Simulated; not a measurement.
# Na2Cr2S4, r2SCAN: a self-consistent calculation at fixed positions

Program: an electronic-structure code (development build), plane waves with its own PAW datasets. The cell matches entry 9012108 of the Crystallography Open Database, at 1.014 times its volume per atom.

## Input

Lengths are in Å, energies in eV and positions fractional. Keys for the starting density, mixing and convergence are left out.

```yaml
crystal:
  lattice:
    - [3.57285301, 2.06279237, 12.9708198]
    - [-1.7864265, 1.03139619, 6.4854099]
    - [0.0, -2.06279237, 6.4854099]
  atoms:
    - { symbol: Na, position: [0.25, 0.5, 0.5] }
    - { symbol: Na, position: [0.75, 0.5, 0.5] }
    - { symbol: Cr, position: [0.0, 0.0, 0.0] }
    - { symbol: Cr, position: [0.5, 0.0, 0.0] }
    - { symbol: S, position: [0.13335, 0.2667, 0.2667] }
    - { symbol: S, position: [0.63335, 0.2667, 0.2667] }
    - { symbol: S, position: [0.36665, 0.7333, 0.7333] }
    - { symbol: S, position: [0.86665, 0.7333, 0.7333] }
kpoints:
  mp_grid: { grid: [3, 6, 6], shift: [0.5, 0.5, 0.5] }
magnetization:
  spin_polarized: true
scf:
  occupations: { method: fermi_dirac }
hamiltonian:
  pseudopotentials: { kind: paw }
  xc: r2scan
basis:
  ecutwfc: 500
```

## Result

- Free energy: -13376.0655 eV per cell, -1672.0082 eV per atom (its zero depends on the PAW datasets)
- Energy extrapolated to zero smearing: -13376.0655 eV per cell
- Valence electrons: 70
- k-points at the start of the run: 33
- Spin: collinear
- Total spin moment of the cell: about 6.0 μB

Electrons near each atom are the smooth valence density's integral over a sphere (radii in Å: Na 1.40, Cr 1.40, S 1.32). The spheres may overlap, only waves up to 11 Å⁻¹ are summed, and the values aren't ionic charges. The spin moments are the program's own, from other spheres that don't overlap.

| Atom | Electrons | Spin moment, μB |
|---|---|---|
| Na 1 | 8.30 | 0.00 |
| Na 2 | 8.30 | 0.00 |
| Cr 3 | 13.29 | 2.82 |
| Cr 4 | 13.29 | 2.82 |
| S 5 | 5.46 | -0.06 |
| S 6 | 5.46 | -0.06 |
| S 7 | 5.46 | -0.06 |
| S 8 | 5.46 | -0.06 |

Long-wave Fourier components of the smooth valence density, as its integral over the cell times exp(-iG·r), in electrons:

| h k l | d, Å | Re | Im |
|---|---|---|---|
| 2 1 1 | 6.485 | 15.1 | 0.00 |
| 4 2 2 | 3.243 | 23.4 | 0.00 |
| 0 1 0 | 3.056 | 4.32 | 0.00 |
| 0 0 1 | 3.056 | 4.32 | 0.00 |
| 2 0 0 | 3.056 | 4.32 | 0.00 |
| 2 1 0 | 2.949 | 21.5 | 0.00 |
| 2 0 1 | 2.949 | 21.5 | 0.00 |
| 0 1 1 | 2.949 | 21.5 | 0.00 |
| 2 2 1 | 2.611 | 36.7 | 0.00 |
| 2 1 2 | 2.611 | 36.7 | 0.00 |
| 4 1 1 | 2.611 | 36.7 | 0.00 |
| 4 2 1 | 2.422 | 0.57 | 0.00 |
| 4 1 2 | 2.422 | 0.57 | 0.00 |
| 2 2 2 | 2.422 | 0.57 | 0.00 |

This state isn't known to be the ground state.
